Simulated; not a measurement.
# Sn2Rb4Au7, RPBE: a self-consistent calculation at fixed positions

Program: an electronic-structure code (development build), plane waves with its own PAW datasets. The cell is a slab in vacuum. It was generated, and needn't be a real material.

## Input

Lengths are in Å, energies in eV and positions fractional. Keys for the starting density, mixing and convergence are left out.

```yaml
crystal:
  lattice:
    - [10.703053, 0.0, 0.0]
    - [2.235382, -6.623701, 0.0]
    - [0.0, 0.0, 15.637928]
  atoms:
    - { symbol: Sn, position: [0.287349, 0.329354, 0.178325] }
    - { symbol: Sn, position: [0.543711, 0.207052, 0.226915] }
    - { symbol: Rb, position: [0.319754, 0.78967, 0.342501] }
    - { symbol: Rb, position: [0.518427, 0.701832, 0.102738] }
    - { symbol: Au, position: [0.982465, 0.941625, 0.029894] }
    - { symbol: Au, position: [0.65532, 0.812046, 0.311716] }
    - { symbol: Au, position: [0.653396, 0.41986, 0.303759] }
    - { symbol: Au, position: [0.70622, 0.11739, 0.10597] }
    - { symbol: Au, position: [0.195895, 0.659751, 0.104144] }
    - { symbol: Au, position: [0.119971, 0.378648, 0.328638] }
    - { symbol: Au, position: [0.207077, 0.076529, 0.102768] }
    - { symbol: Rb, position: [0.952347, 0.997847, 0.278389] }
    - { symbol: Rb, position: [0.90628, 0.479409, 0.153693] }
kpoints:
  mp_grid: { grid: [2, 3, 1], shift: [0.0, 0.0, 0.0] }
magnetization:
  spin_polarized: false
scf:
  occupations: { method: fermi_dirac, width: 0.0521 }
  lower_state_search: "off"
hamiltonian:
  pseudopotentials: { kind: paw }
  xc: rpbe
basis:
  ecutwfc: 420
```

## Result

- Free energy: -117307.5960 eV per cell, -9023.6612 eV per atom (its zero depends on the PAW datasets)
- Energy extrapolated to zero smearing: -117307.5725 eV per cell
- Valence electrons: 197
- k-points at the start of the run: 4
- Spin: not polarised

Electrons near each atom are the smooth valence density's integral over a sphere (radii in Å: Sn 1.40, Rb 1.40, Au 1.40). The spheres may overlap, only waves up to 11 Å⁻¹ are summed, and the values aren't ionic charges.

| Atom | Electrons |
|---|---|
| Sn 1 | 12.45 |
| Sn 2 | 12.46 |
| Rb 3 | 7.43 |
| Rb 4 | 7.45 |
| Au 5 | 17.70 |
| Au 6 | 17.74 |
| Au 7 | 17.87 |
| Au 8 | 17.81 |
| Au 9 | 17.86 |
| Au 10 | 17.74 |
| Au 11 | 17.83 |
| Rb 12 | 7.45 |
| Rb 13 | 7.45 |

Long-wave Fourier components of the smooth valence density, as its integral over the cell times exp(-iG·r), in electrons:

| h k l | d, Å | Re | Im |
|---|---|---|---|
| 0 0 1 | 15.638 | 54.2 | -143 |
| 1 0 0 | 10.141 | 4.05 | -6.26 |
| 1 0 1 | 8.509 | 18.0 | -4.36 |
| 1 0 -1 | 8.509 | 18.3 | -25.2 |
| 0 0 2 | 7.819 | -37.2 | -38.0 |
| 0 1 0 | 6.624 | 10.8 | -12.8 |
| 1 1 0 | 6.594 | 10.4 | 15.0 |
| 1 0 2 | 6.192 | 6.49 | -21.3 |
| 1 0 -2 | 6.192 | 50.5 | -6.45 |
| 0 1 1 | 6.099 | 11.3 | 4.57 |
| 0 1 -1 | 6.099 | 45.8 | -6.03 |
| 1 1 1 | 6.076 | 33.5 | 24.6 |
| 1 1 -1 | 6.076 | 17.5 | 15.1 |
| 0 0 3 | 5.213 | 24.6 | -27.1 |

This state isn't known to be the ground state.
